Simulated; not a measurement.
# Ba2SnMoB6, PBE: a self-consistent calculation at fixed positions

Program: an electronic-structure code (development build), plane waves with its own PAW datasets. The cell is a known structure type with other elements put in, at an estimated volume. It was generated, and needn't be a real material.

## Input

Lengths are in Å, energies in eV and positions fractional. Keys for the starting density, mixing and convergence are left out.

```yaml
crystal:
  lattice:
    - [0.0, 4.096923, 4.096923]
    - [4.096923, 0.0, 4.096923]
    - [4.096923, 4.096923, 0.0]
  atoms:
    - { symbol: Ba, position: [0.25, 0.25, 0.25] }
    - { symbol: Ba, position: [0.75, 0.75, 0.75] }
    - { symbol: Sn, position: [0.0, 0.0, 0.0] }
    - { symbol: Mo, position: [0.5, 0.5, 0.5] }
    - { symbol: B, position: [0.72814, 0.27186, 0.27186] }
    - { symbol: B, position: [0.27186, 0.72814, 0.27186] }
    - { symbol: B, position: [0.27186, 0.72814, 0.72814] }
    - { symbol: B, position: [0.72814, 0.27186, 0.72814] }
    - { symbol: B, position: [0.27186, 0.27186, 0.72814] }
    - { symbol: B, position: [0.72814, 0.72814, 0.27186] }
kpoints:
  mp_grid: { grid: [4, 4, 4], shift: [0.0, 0.0, 0.0] }
magnetization:
  spin_polarized: false
scf:
  occupations: { method: fermi_dirac }
  lower_state_search: "off"
hamiltonian:
  pseudopotentials: { kind: paw }
  xc: pbe
basis:
  ecutwfc: 420
```

## Result

- Free energy: -23800.1562 eV per cell, -2380.0156 eV per atom (its zero depends on the PAW datasets)
- Energy extrapolated to zero smearing: -23800.0830 eV per cell
- Valence electrons: 66
- k-points at the start of the run: 8
- Spin: not polarised

Electrons near each atom are the smooth valence density's integral over a sphere (radii in Å: Ba 1.40, Sn 1.40, Mo 1.40, B 1.15). The spheres may overlap, only waves up to 11 Å⁻¹ are summed, and the values aren't ionic charges.

| Atom | Electrons |
|---|---|
| Ba 1 | 7.61 |
| Ba 2 | 7.61 |
| Sn 3 | 12.91 |
| Mo 4 | 14.72 |
| B 5 | 2.99 |
| B 6 | 2.99 |
| B 7 | 2.99 |
| B 8 | 2.99 |
| B 9 | 2.99 |
| B 10 | 2.99 |

Long-wave Fourier components of the smooth valence density, as its integral over the cell times exp(-iG·r), in electrons:

| h k l | d, Å | Re | Im |
|---|---|---|---|
| 0 0 1 | 4.731 | -1.83 | 0.00 |
| 0 1 0 | 4.731 | -1.83 | 0.00 |
| 1 0 0 | 4.731 | -1.83 | 0.00 |
| 1 1 1 | 4.731 | -1.83 | 0.00 |
| 0 1 1 | 4.097 | 13.4 | 0.00 |
| 1 0 1 | 4.097 | 13.4 | 0.00 |
| 1 1 0 | 4.097 | 13.4 | 0.00 |
| 0 1 -1 | 2.897 | 19.5 | 0.00 |
| 1 0 -1 | 2.897 | 19.5 | 0.00 |
| 1 1 2 | 2.897 | 19.5 | 0.00 |
| 1 -1 0 | 2.897 | 19.5 | 0.00 |
| 1 2 1 | 2.897 | 19.5 | 0.00 |
| 2 1 1 | 2.897 | 19.5 | 0.00 |
| 0 1 2 | 2.470 | 0.87 | 0.00 |

This state isn't known to be the ground state.
